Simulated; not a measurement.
# Cu2P2O7, PBE: a self-consistent calculation at fixed positions

Program: an electronic-structure code (development build), plane waves with its own PAW datasets. The cell is a known structure type with other elements put in, then strained and with its atoms displaced. It was generated, and needn't be a real material.

## Input

Lengths are in Å, energies in eV and positions fractional. Keys for the starting density, mixing and convergence are left out.

```yaml
crystal:
  lattice:
    - [3.467676, 4.001409, -0.07063]
    - [3.50253, -4.031299, -0.02361]
    - [1.711115, 0.018865, -4.549893]
  atoms:
    - { symbol: Cu, position: [0.32, 0.69053, 0.499605] }
    - { symbol: Cu, position: [0.676207, 0.303783, 0.47655] }
    - { symbol: P, position: [0.210068, 0.204507, 0.105819] }
    - { symbol: P, position: [0.789204, 0.800452, 0.894785] }
    - { symbol: O, position: [0.005398, 0.013445, 0.97863] }
    - { symbol: O, position: [0.392426, 0.390771, 0.774803] }
    - { symbol: O, position: [0.590458, 0.591814, 0.249147] }
    - { symbol: O, position: [0.385336, 0.064916, 0.306942] }
    - { symbol: O, position: [0.934461, 0.622309, 0.710626] }
    - { symbol: O, position: [0.598857, 0.928472, 0.716358] }
    - { symbol: O, position: [0.046891, 0.391452, 0.304999] }
kpoints:
  mp_grid: { grid: [4, 4, 4], shift: [0.0, 0.0, 0.0] }
magnetization:
  spin_polarized: false
scf:
  occupations: { method: fermi_dirac }
  lower_state_search: "off"
hamiltonian:
  pseudopotentials: { kind: paw }
  xc: pbe
basis:
  ecutwfc: 420
```

## Result

- Free energy: -18730.6140 eV per cell, -1702.7831 eV per atom (its zero depends on the PAW datasets)
- Energy extrapolated to zero smearing: -18730.5344 eV per cell
- Valence electrons: 90
- k-points at the start of the run: 36
- Spin: not polarised

Electrons near each atom are the smooth valence density's integral over a sphere (radii in Å: Cu 1.40, P 1.39, O 0.95). The spheres may overlap, only waves up to 11 Å⁻¹ are summed, and the values aren't ionic charges.

| Atom | Electrons |
|---|---|
| Cu 1 | 19.00 |
| Cu 2 | 19.09 |
| P 3 | 7.15 |
| P 4 | 7.38 |
| O 5 | 5.84 |
| O 6 | 5.79 |
| O 7 | 5.73 |
| O 8 | 5.75 |
| O 9 | 5.77 |
| O 10 | 5.76 |
| O 11 | 5.68 |

Long-wave Fourier components of the smooth valence density, as its integral over the cell times exp(-iG·r), in electrons:

| h k l | d, Å | Re | Im |
|---|---|---|---|
| 0 1 0 | 5.079 | -11.6 | -0.62 |
| 1 0 0 | 5.018 | -14.9 | -0.66 |
| 0 0 1 | 4.526 | -28.4 | -1.40 |
| 1 -1 0 | 4.016 | -11.4 | -0.16 |
| 1 0 1 | 3.983 | 14.2 | 1.81 |
| 0 1 1 | 3.971 | 6.64 | 1.72 |
| 1 1 1 | 3.260 | -36.9 | -3.21 |
| 1 1 0 | 3.245 | 16.4 | -0.08 |
| 1 -1 1 | 3.022 | 28.0 | 2.85 |
| 0 1 -1 | 2.991 | 21.7 | -2.28 |
| 1 -1 -1 | 2.987 | 31.1 | -2.12 |
| 1 0 -1 | 2.962 | 19.2 | -1.22 |
| 0 2 0 | 2.539 | -9.60 | -0.94 |
| 0 2 1 | 2.536 | 16.1 | 1.30 |

This state isn't known to be the ground state.
